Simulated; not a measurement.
# Lu4S8Mg2, a composed functional: a self-consistent calculation at fixed positions

Program: an electronic-structure code (development build), plane waves with its own PAW datasets. The cell is disordered. It was generated, and needn't be a real material.

## Input

Lengths are in Å, energies in eV and positions fractional. Keys for the starting density, mixing and convergence are left out.

```yaml
crystal:
  lattice:
    - [7.580657, -1.405685, 1.808514]
    - [0.494992, 6.228901, 1.549425]
    - [0.39054, 0.46621, 7.614604]
  atoms:
    - { symbol: Lu, position: [0.184996, 0.578058, 0.366721] }
    - { symbol: Lu, position: [0.818221, 0.84012, 0.526613] }
    - { symbol: Lu, position: [0.631868, 0.838781, 0.149786] }
    - { symbol: Lu, position: [0.869883, 0.462627, 0.960245] }
    - { symbol: S, position: [0.189532, 0.769525, 0.929537] }
    - { symbol: S, position: [0.870712, 0.128126, 0.758692] }
    - { symbol: S, position: [0.449911, 0.96603, 0.642761] }
    - { symbol: S, position: [0.327931, 0.543074, 0.724787] }
    - { symbol: S, position: [0.154481, 0.024452, 0.589116] }
    - { symbol: S, position: [0.567703, 0.284992, 0.810364] }
    - { symbol: S, position: [0.833225, 0.341841, 0.389153] }
    - { symbol: S, position: [0.509549, 0.379082, 0.488431] }
    - { symbol: Mg, position: [0.125411, 0.100026, 0.108407] }
    - { symbol: Mg, position: [0.446594, 0.270878, 0.186905] }
kpoints:
  mp_grid: { grid: [3, 3, 3], shift: [0.5, 0.0, 0.0] }
magnetization:
  spin_polarized: false
scf:
  occupations: { method: fermi_dirac }
  lower_state_search: "off"
hamiltonian:
  pseudopotentials: { kind: paw }
  xc: { exchange: { b88: 0.15, rpbe: 0.85 }, correlation: pbe }
basis:
  ecutwfc: 420
```

## Result

- Free energy: -70088.8618 eV per cell, -5006.3473 eV per atom (its zero depends on the PAW datasets)
- Energy extrapolated to zero smearing: -70088.6893 eV per cell
- Valence electrons: 168
- k-points at the start of the run: 14
- Spin: not polarised

Electrons near each atom are the smooth valence density's integral over a sphere (radii in Å: Lu 1.40, S 1.32, Mg 1.40). The spheres may overlap, only waves up to 11 Å⁻¹ are summed, and the values aren't ionic charges.

| Atom | Electrons |
|---|---|
| Lu 1 | 22.60 |
| Lu 2 | 22.63 |
| Lu 3 | 22.62 |
| Lu 4 | 22.62 |
| S 5 | 5.17 |
| S 6 | 5.16 |
| S 7 | 5.11 |
| S 8 | 5.10 |
| S 9 | 5.12 |
| S 10 | 5.13 |
| S 11 | 5.17 |
| S 12 | 5.20 |
| Mg 13 | 8.71 |
| Mg 14 | 8.81 |

Long-wave Fourier components of the smooth valence density, as its integral over the cell times exp(-iG·r), in electrons:

| h k l | d, Å | Re | Im |
|---|---|---|---|
| 1 0 0 | 7.565 | 10.5 | 19.5 |
| 0 0 1 | 6.961 | -2.23 | -19.8 |
| 1 0 1 | 6.087 | -12.5 | 20.3 |
| 0 1 0 | 6.080 | -9.83 | 19.5 |
| 0 1 1 | 5.567 | 2.97 | -13.4 |
| 1 -1 0 | 5.085 | -2.42 | 11.0 |
| 1 1 1 | 4.742 | -0.24 | -27.8 |
| 1 0 -1 | 4.507 | 5.35 | 1.96 |
| 1 1 0 | 4.455 | -23.1 | 16.5 |
| 1 -1 -1 | 4.264 | -35.5 | -9.45 |
| 0 1 -1 | 3.980 | -16.6 | -20.2 |
| 1 -1 1 | 3.965 | 0.31 | -14.4 |
| 2 0 1 | 3.827 | -16.9 | -1.32 |
| 2 0 0 | 3.783 | -21.6 | 0.50 |

This state isn't known to be the ground state.
